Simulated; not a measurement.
# ISi6, a composed functional: a self-consistent calculation at fixed positions

Program: an electronic-structure code (development build), plane waves with its own PAW datasets. The cell is a known structure type with other elements put in, at an estimated volume. It was generated, and needn't be a real material.

## Input

Lengths are in Å, energies in eV and positions fractional. Keys for the starting density, mixing and convergence are left out.

```yaml
crystal:
  lattice:
    - [5.180284, 0.0, 0.0]
    - [0.0, 5.180284, 0.0]
    - [0.0, 0.0, 5.180284]
  atoms:
    - { symbol: I, position: [0.0, 0.0, 0.0] }
    - { symbol: Si, position: [0.5, 0.5, 0.207] }
    - { symbol: Si, position: [0.5, 0.5, 0.793] }
    - { symbol: Si, position: [0.207, 0.5, 0.5] }
    - { symbol: Si, position: [0.793, 0.5, 0.5] }
    - { symbol: Si, position: [0.5, 0.207, 0.5] }
    - { symbol: Si, position: [0.5, 0.793, 0.5] }
kpoints:
  mp_grid: { grid: [4, 4, 4], shift: [0.5, 0.5, 0.5] }
magnetization:
  spin_polarized: false
scf:
  occupations: { method: fermi_dirac }
  lower_state_search: "off"
hamiltonian:
  pseudopotentials: { kind: paw }
  xc: { exchange: r2scan, correlation: pbe }
basis:
  ecutwfc: 500
```

## Result

- Free energy: -11352.9131 eV per cell, -1621.8447 eV per atom (its zero depends on the PAW datasets)
- Energy extrapolated to zero smearing: -11352.8619 eV per cell
- Valence electrons: 41
- k-points at the start of the run: 4
- Spin: not polarised

Electrons near each atom are the smooth valence density's integral over a sphere (radii in Å: I 1.40, Si 1.40). The spheres may overlap, only waves up to 11 Å⁻¹ are summed, and the values aren't ionic charges.

| Atom | Electrons |
|---|---|
| I 1 | 15.07 |
| Si 2 | 4.44 |
| Si 3 | 4.44 |
| Si 4 | 4.44 |
| Si 5 | 4.44 |
| Si 6 | 4.44 |
| Si 7 | 4.44 |

Long-wave Fourier components of the smooth valence density, as its integral over the cell times exp(-iG·r), in electrons:

| h k l | d, Å | Re | Im |
|---|---|---|---|
| 0 0 1 | 5.180 | 4.99 | 0.00 |
| 0 1 0 | 5.180 | 4.99 | 0.00 |
| 1 0 0 | 5.180 | 4.99 | 0.00 |
| 0 1 1 | 3.663 | 13.6 | 0.00 |
| 0 1 -1 | 3.663 | 13.6 | 0.00 |
| 1 0 1 | 3.663 | 13.6 | 0.00 |
| 1 0 -1 | 3.663 | 13.6 | 0.00 |
| 1 1 0 | 3.663 | 13.6 | 0.00 |
| 1 -1 0 | 3.663 | 13.6 | 0.00 |
| 1 1 1 | 2.991 | 11.5 | 0.00 |
| 1 1 -1 | 2.991 | 11.5 | 0.00 |
| 1 -1 1 | 2.991 | 11.5 | 0.00 |
| 1 -1 -1 | 2.991 | 11.5 | 0.00 |
| 0 0 2 | 2.590 | 10.4 | 0.00 |

This state isn't known to be the ground state.
